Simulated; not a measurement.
# CdNi, PBEsol with spin-orbit coupling: a self-consistent calculation at fixed positions

Program: an electronic-structure code (development build), plane waves with its own PAW datasets. The cell is a known structure type with other elements put in, at an estimated volume. It was generated, and needn't be a real material.

## Input

Lengths are in Å, energies in eV and positions fractional. Keys for the starting density, mixing and convergence are left out.

```yaml
crystal:
  lattice:
    - [0.0, 2.610416, 2.610416]
    - [2.610416, 0.0, 2.610416]
    - [2.610416, 2.610416, 0.0]
  atoms:
    - { symbol: Cd, position: [0.0, 0.0, 0.0] }
    - { symbol: Ni, position: [0.5, 0.5, 0.5] }
kpoints:
  mp_grid: { grid: [6, 6, 6], shift: [0.0, 0.0, 0.0] }
magnetization:
  noncollinear: true
  spin_orbit: true
scf:
  occupations: { method: fermi_dirac }
hamiltonian:
  pseudopotentials: { kind: paw_fr }
  xc: pbesol
basis:
  ecutwfc: 420
```

## Result

- Free energy: -13991.0058 eV per cell, -6995.5029 eV per atom (its zero depends on the PAW datasets)
- Energy extrapolated to zero smearing: -13990.9751 eV per cell
- Valence electrons: 38
- k-points at the start of the run: 16
- Spin: spinor wavefunctions, with every site's spin moment under 0.01 μB

Electrons near each atom are the smooth valence density's integral over a sphere (radii in Å: Cd 1.40, Ni 1.38). The spheres may overlap, only waves up to 11 Å⁻¹ are summed, and the values aren't ionic charges.

| Atom | Electrons |
|---|---|
| Cd 1 | 18.81 |
| Ni 2 | 17.48 |

Long-wave Fourier components of the smooth valence density, as its integral over the cell times exp(-iG·r), in electrons:

| h k l | d, Å | Re | Im |
|---|---|---|---|
| 0 0 1 | 3.014 | -0.17 | 0.00 |
| 0 1 0 | 3.014 | -0.17 | 0.00 |
| 1 0 0 | 3.014 | -0.17 | 0.00 |
| 1 1 1 | 3.014 | -0.17 | 0.00 |
| 0 1 1 | 2.610 | 24.7 | 0.00 |
| 1 0 1 | 2.610 | 24.7 | 0.00 |
| 1 1 0 | 2.610 | 24.7 | 0.00 |
| 0 1 -1 | 1.846 | 18.1 | 0.00 |
| 1 0 -1 | 1.846 | 18.1 | 0.00 |
| 1 1 2 | 1.846 | 18.1 | 0.00 |
| 1 2 1 | 1.846 | 18.1 | 0.00 |
| 1 -1 0 | 1.846 | 18.1 | 0.00 |
| 2 1 1 | 1.846 | 18.1 | 0.00 |
| 0 1 2 | 1.574 | -1.94 | 0.00 |

This state isn't known to be the ground state.
